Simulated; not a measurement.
# Sb15PbY16, r2SCAN: a self-consistent calculation at fixed positions

Program: an electronic-structure code (development build), plane waves with its own PAW datasets. The cell is a crystal's, with a point defect. It was generated, and needn't be a real material.

## Input

Lengths are in Å, energies in eV and positions fractional. Keys for the starting density, mixing and convergence are left out.

```yaml
crystal:
  lattice:
    - [-8.899888, 8.790054, 5.834414]
    - [2.924759, -2.941573, 5.78894]
    - [5.843958, 5.797448, -0.040069]
  atoms:
    - { symbol: Sb, position: [0.993414, 0.998225, 0.99681] }
    - { symbol: Sb, position: [0.999843, 0.003894, 0.488131] }
    - { symbol: Sb, position: [0.000318, 0.498739, 0.751527] }
    - { symbol: Sb, position: [0.000972, 0.477369, 0.236534] }
    - { symbol: Sb, position: [0.247693, 0.243164, 0.241757] }
    - { symbol: Sb, position: [0.242878, 0.225591, 0.7548] }
    - { symbol: Sb, position: [0.248167, 0.756465, 0.990963] }
    - { symbol: Sb, position: [0.253926, 0.746889, 0.497906] }
    - { symbol: Sb, position: [0.491844, 0.488004, 0.497969] }
    - { symbol: Pb, position: [0.496082, 0.497944, 0.006355] }
    - { symbol: Sb, position: [0.498603, 0.991903, 0.240674] }
    - { symbol: Sb, position: [0.502431, 0.991298, 0.737326] }
    - { symbol: Sb, position: [0.755496, 0.726706, 0.739417] }
    - { symbol: Sb, position: [0.748341, 0.755718, 0.24737] }
    - { symbol: Sb, position: [0.750093, 0.245392, 0.514408] }
    - { symbol: Sb, position: [0.75108, 0.232945, 0.001] }
    - { symbol: "Y", position: [0.131618, 0.385913, 0.501254] }
    - { symbol: "Y", position: [0.1253, 0.379469, 0.996445] }
    - { symbol: "Y", position: [0.120059, 0.881842, 0.259712] }
    - { symbol: "Y", position: [0.125601, 0.886433, 0.751058] }
    - { symbol: "Y", position: [0.37656, 0.61698, 0.751913] }
    - { symbol: "Y", position: [0.368493, 0.621723, 0.244396] }
    - { symbol: "Y", position: [0.376034, 0.119979, 0.493485] }
    - { symbol: "Y", position: [0.372248, 0.134451, 0.022255] }
    - { symbol: "Y", position: [0.625432, 0.878307, 0.000467] }
    - { symbol: "Y", position: [0.626685, 0.884253, 0.499644] }
    - { symbol: "Y", position: [0.613613, 0.354908, 0.750964] }
    - { symbol: "Y", position: [0.622207, 0.381254, 0.247672] }
    - { symbol: "Y", position: [0.874433, 0.12102, 0.245328] }
    - { symbol: "Y", position: [0.874799, 0.123541, 0.755155] }
    - { symbol: "Y", position: [0.875334, 0.624848, 0.000272] }
    - { symbol: "Y", position: [0.877891, 0.632699, 0.498169] }
kpoints:
  mp_grid: { grid: [2, 3, 3], shift: [0.0, 0.5, 0.0] }
magnetization:
  spin_polarized: false
scf:
  occupations: { method: fermi_dirac }
  lower_state_search: "off"
hamiltonian:
  pseudopotentials: { kind: paw }
  xc: r2scan
basis:
  ecutwfc: 500
```

## Result

- Free energy: -171196.9865 eV per cell, -5349.9058 eV per atom (its zero depends on the PAW datasets)
- Energy extrapolated to zero smearing: -171196.8879 eV per cell
- Valence electrons: 415
- k-points at the start of the run: 10
- Spin: not polarised

Electrons near each atom are the smooth valence density's integral over a sphere (radii in Å: Sb 1.40, Pb 1.40, Y 1.40). The spheres may overlap, only waves up to 11 Å⁻¹ are summed, and the values aren't ionic charges.

| Atom | Electrons |
|---|---|
| Sb 1 | 13.54 |
| Sb 2 | 13.54 |
| Sb 3 | 13.50 |
| Sb 4 | 13.51 |
| Sb 5 | 13.59 |
| Sb 6 | 13.54 |
| Sb 7 | 13.50 |
| Sb 8 | 13.53 |
| Sb 9 | 13.51 |
| Pb 10 | 12.54 |
| Sb 11 | 13.54 |
| Sb 12 | 13.54 |
| Sb 13 | 13.48 |
| Sb 14 | 13.53 |
| Sb 15 | 13.49 |
| Sb 16 | 13.53 |
| Y 17 | 9.00 |
| Y 18 | 9.05 |
| Y 19 | 9.00 |
| Y 20 | 9.07 |
| Y 21 | 9.01 |
| Y 22 | 9.04 |
| Y 23 | 9.02 |
| Y 24 | 9.08 |
| Y 25 | 9.03 |
| Y 26 | 9.01 |
| Y 27 | 9.02 |
| Y 28 | 8.98 |
| Y 29 | 9.09 |
| Y 30 | 9.04 |
| Y 31 | 9.01 |
| Y 32 | 9.01 |

Long-wave Fourier components of the smooth valence density, as its integral over the cell times exp(-iG·r), in electrons:

| h k l | d, Å | Re | Im |
|---|---|---|---|
| 1 0 0 | 13.565 | 1.91 | -1.58 |
| 0 0 1 | 8.231 | 1.13 | -1.26 |
| 1 0 -1 | 7.075 | 4.64 | -1.51 |
| 0 1 0 | 7.000 | 5.63 | -3.15 |
| 1 0 1 | 7.000 | 1.63 | 1.42 |
| 2 0 0 | 6.783 | -0.50 | 2.45 |
| 1 -1 0 | 6.748 | 0.36 | 2.45 |
| 1 1 0 | 5.800 | -0.92 | 0.95 |
| 2 -1 0 | 5.393 | 0.96 | -0.01 |
| 0 1 -1 | 5.347 | 1.11 | -0.53 |
| 0 1 1 | 5.318 | -0.25 | -3.21 |
| 2 0 -1 | 5.266 | -2.51 | 2.09 |
| 1 -1 -1 | 5.220 | -4.12 | 5.62 |
| 1 -1 1 | 5.216 | 2.78 | -1.94 |

This state isn't known to be the ground state.
